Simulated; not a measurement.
# Yb2C2O6H6, r2SCAN: a self-consistent calculation at fixed positions

Program: an electronic-structure code (development build), plane waves with its own PAW datasets. The cell is a known structure type with other elements put in, then strained and with its atoms displaced. It was generated, and needn't be a real material.

## Input

Lengths are in Å, energies in eV and positions fractional. Keys for the starting density, mixing and convergence are left out.

```yaml
crystal:
  lattice:
    - [2.583926, 4.506517, 0.007787]
    - [-2.54207, 4.482346, 0.000547]
    - [0.009181, 0.006102, 6.415107]
  atoms:
    - { symbol: Yb, position: [0.002937, 0.001837, 0.994285] }
    - { symbol: Yb, position: [0.002319, 0.002138, 0.507167] }
    - { symbol: C, position: [0.335087, 0.330248, 0.240054] }
    - { symbol: C, position: [0.67096, 0.662024, 0.740177] }
    - { symbol: O, position: [0.303985, 0.086377, 0.257795] }
    - { symbol: O, position: [0.909897, 0.392163, 0.746179] }
    - { symbol: O, position: [0.605305, 0.321231, 0.25357] }
    - { symbol: O, position: [0.680965, 0.916224, 0.751601] }
    - { symbol: O, position: [0.089714, 0.6091, 0.249647] }
    - { symbol: O, position: [0.395466, 0.677268, 0.755185] }
    - { symbol: H, position: [0.517952, 0.921726, 0.251886] }
    - { symbol: H, position: [0.097951, 0.44083, 0.752907] }
    - { symbol: H, position: [0.5813, 0.51894, 0.252651] }
    - { symbol: H, position: [0.467436, 0.096867, 0.749672] }
    - { symbol: H, position: [0.901199, 0.556432, 0.25728] }
    - { symbol: H, position: [0.435919, 0.470311, 0.747018] }
kpoints:
  mp_grid: { grid: [4, 4, 3], shift: [0.5, 0.5, 0.0] }
magnetization:
  spin_polarized: false
scf:
  occupations: { method: fermi_dirac }
  lower_state_search: standard
hamiltonian:
  pseudopotentials: { kind: paw }
  xc: r2scan
basis:
  ecutwfc: 500
```

## Result

- Free energy: -31611.2185 eV per cell, -1975.7012 eV per atom (its zero depends on the PAW datasets)
- Energy extrapolated to zero smearing: -31611.1206 eV per cell
- Valence electrons: 98
- k-points at the start of the run: 24
- Spin: not polarised

Electrons near each atom are the smooth valence density's integral over a sphere (radii in Å: Yb 1.40, C 1.06, O 0.95, H 0.66). The spheres may overlap, only waves up to 11 Å⁻¹ are summed, and the values aren't ionic charges.

| Atom | Electrons |
|---|---|
| Yb 1 | 22.15 |
| Yb 2 | 22.16 |
| C 3 | 5.29 |
| C 4 | 5.42 |
| O 5 | 6.09 |
| O 6 | 6.08 |
| O 7 | 6.08 |
| O 8 | 6.08 |
| O 9 | 6.01 |
| O 10 | 6.06 |
| H 11 | 0.99 |
| H 12 | 0.77 |
| H 13 | 1.08 |
| H 14 | 0.94 |
| H 15 | 0.75 |
| H 16 | 1.04 |

Long-wave Fourier components of the smooth valence density, as its integral over the cell times exp(-iG·r), in electrons:

| h k l | d, Å | Re | Im |
|---|---|---|---|
| 0 0 1 | 6.415 | -0.33 | 1.74 |
| 1 1 0 | 4.494 | 32.5 | -1.45 |
| 1 0 0 | 4.471 | 31.6 | -0.76 |
| 0 1 0 | 4.435 | 30.8 | -0.78 |
| 1 1 1 | 3.684 | 10.6 | 1.82 |
| 1 1 -1 | 3.678 | -10.1 | -0.73 |
| 1 0 1 | 3.674 | -10.9 | 0.65 |
| 1 0 -1 | 3.662 | 10.8 | -1.52 |
| 0 1 -1 | 3.651 | 10.3 | -1.25 |
| 0 1 1 | 3.645 | -10.4 | 1.48 |
| 0 0 2 | 3.208 | -1.04 | -0.06 |
| 1 1 2 | 2.613 | 34.8 | -0.62 |
| 1 0 2 | 2.610 | 35.7 | -1.10 |
| 1 1 -2 | 2.608 | 34.5 | -0.66 |

This state isn't known to be the ground state.
